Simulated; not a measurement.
# ClF2, r2SCAN: a self-consistent calculation at fixed positions

Program: an electronic-structure code (development build), plane waves with its own PAW datasets. The system is an isolated atom, molecule or cluster in a periodic box.

## Input

Lengths are in Å, energies in eV and positions fractional. Keys for the starting density, mixing and convergence are left out.

```yaml
crystal:
  lattice:
    - [8.373405, 0.0, 0.0]
    - [0.0, 9.725945, 0.0]
    - [0.0, 0.0, 8.506465]
  atoms:
    - { symbol: Cl, position: [0.504507772, 0.507949577, 0.503542857] }
    - { symbol: F, position: [0.566610861, 0.626880205, 0.573390045] }
    - { symbol: F, position: [0.433389139, 0.373119795, 0.426609955] }
kpoints:
  mp_grid: { grid: [1, 1, 1], shift: [0.0, 0.0, 0.0] }
magnetization:
  spin_polarized: false
scf:
  occupations: { method: gaussian, width: 0.1134 }
  lower_state_search: "off"
hamiltonian:
  pseudopotentials: { kind: paw }
  xc: r2scan
basis:
  ecutwfc: 500
```

## Result

- Free energy: -2695.9008 eV per cell, -898.6336 eV per atom (its zero depends on the PAW datasets)
- Energy extrapolated to zero smearing: -2695.8498 eV per cell
- Valence electrons: 21
- k-points at the start of the run: 1
- Spin: not polarised

Electrons near each atom are the smooth valence density's integral over a sphere (radii in Å: Cl 1.28, F 0.96). The spheres may overlap, only waves up to 11 Å⁻¹ are summed, and the values aren't ionic charges.

| Atom | Electrons |
|---|---|
| Cl 1 | 8.41 |
| F 2 | 7.04 |
| F 3 | 6.81 |

Long-wave Fourier components of the smooth valence density, as its integral over the cell times exp(-iG·r), in electrons:

| h k l | d, Å | Re | Im |
|---|---|---|---|
| 0 1 0 | 9.726 | -16.0 | 0.21 |
| 0 0 1 | 8.507 | -18.5 | 0.07 |
| 1 0 0 | 8.373 | -18.7 | 0.12 |
| 0 1 1 | 6.403 | 9.84 | -0.29 |
| 0 1 -1 | 6.403 | 18.3 | -0.12 |
| 1 1 0 | 6.346 | 10.4 | -0.32 |
| 1 -1 0 | 6.346 | 18.1 | 0.08 |
| 1 0 1 | 5.967 | 14.0 | -0.19 |
| 1 0 -1 | 5.967 | 18.8 | -0.04 |
| 1 1 1 | 5.086 | -3.88 | 0.40 |
| 1 1 -1 | 5.086 | -14.6 | 0.22 |
| 1 -1 1 | 5.086 | -18.0 | -0.01 |
| 1 -1 -1 | 5.086 | -13.8 | -0.15 |
| 0 2 0 | 4.863 | 4.81 | -0.40 |

This state isn't known to be the ground state.
